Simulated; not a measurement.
# K2CrF6, PBE with on-site exact exchange: a self-consistent calculation at fixed positions

Program: an electronic-structure code (development build), plane waves with its own PAW datasets. The cell is a known structure type with other elements put in, at an estimated volume. It was generated, and needn't be a real material.

## Input

Lengths are in Å, energies in eV and positions fractional. Keys for the starting density, mixing and convergence are left out.

```yaml
crystal:
  lattice:
    - [2.88708129, 5.00057025, 0.0]
    - [-2.88708129, 5.00057025, 0.0]
    - [0.0, 0.0, 4.69501943]
  atoms:
    - { symbol: K, position: [0.33333, 0.33334, 0.69254] }
    - { symbol: K, position: [0.66667, 0.66666, 0.30746] }
    - { symbol: Cr, position: [0.0, 0.0, 0.0] }
    - { symbol: F, position: [0.15549, 0.1555, 0.22237] }
    - { symbol: F, position: [0.68901, 0.15549, 0.22237] }
    - { symbol: F, position: [0.1555, 0.68901, 0.22237] }
    - { symbol: F, position: [0.31099, 0.8445, 0.77763] }
    - { symbol: F, position: [0.8445, 0.84451, 0.77763] }
    - { symbol: F, position: [0.84451, 0.31099, 0.77763] }
kpoints:
  mp_grid: { grid: [4, 4, 4], shift: [0.0, 0.0, 0.5] }
magnetization:
  spin_polarized: true
scf:
  occupations: { method: fermi_dirac, width: 0.038 }
hamiltonian:
  pseudopotentials: { kind: paw }
  xc: pbe
  hubbard:
    projectors: all-electron-ortho-atomic
    sites: [{ species: Cr, l: d, exx: { coeff: 0.22 } }]
basis:
  ecutwfc: 420
```

## Result

- Free energy: -11307.1167 eV per cell, -1256.3463 eV per atom (its zero depends on the PAW datasets)
- Energy extrapolated to zero smearing: -11307.1167 eV per cell
- Valence electrons: 74
- k-points at the start of the run: 10
- Spin: collinear
- Total spin moment of the cell: about 2.0 μB

Electrons near each atom are the smooth valence density's integral over a sphere (radii in Å: K 1.40, Cr 1.40, F 0.96). The spheres may overlap, only waves up to 11 Å⁻¹ are summed, and the values aren't ionic charges. The spin moments are the program's own, from other spheres that don't overlap.

| Atom | Electrons | Spin moment, μB |
|---|---|---|
| K 1 | 7.81 | 0.00 |
| K 2 | 7.81 | 0.00 |
| Cr 3 | 14.55 | 1.67 |
| F 4 | 6.70 | 0.00 |
| F 5 | 6.70 | 0.00 |
| F 6 | 6.70 | 0.00 |
| F 7 | 6.70 | 0.00 |
| F 8 | 6.70 | 0.00 |
| F 9 | 6.70 | 0.00 |

Eigenvalues of the Hubbard occupation matrices (spin up; spin down):

- Cr 3 3d: 0.25 0.34 0.34 0.97 0.97; 0.14 0.14 0.18 0.28 0.28

Long-wave Fourier components of the smooth valence density, as the integral over the cell of the density times exp(-iG·r), in electrons:

| h k l | d, Å | Re | Im |
|---|---|---|---|
| 0 1 0 | 5.001 | 14.2 | 0.00 |
| 1 0 0 | 5.001 | 14.2 | 0.00 |
| 1 1 0 | 5.001 | 14.2 | 0.00 |
| 0 0 1 | 4.695 | 13.1 | 0.00 |
| 0 1 1 | 3.423 | 13.9 | 0.00 |
| 0 1 -1 | 3.423 | 12.5 | 0.00 |
| 1 0 1 | 3.423 | 13.9 | 0.00 |
| 1 0 -1 | 3.423 | 12.5 | 0.00 |
| 1 1 1 | 3.423 | 12.5 | 0.00 |
| 1 1 -1 | 3.423 | 13.9 | 0.00 |
| 1 2 0 | 2.887 | 8.23 | 0.00 |
| 1 -1 0 | 2.887 | 8.23 | 0.00 |
| 2 1 0 | 2.887 | 8.23 | 0.00 |
| 0 2 0 | 2.500 | -10.6 | 0.00 |

This state isn't known to be the ground state.
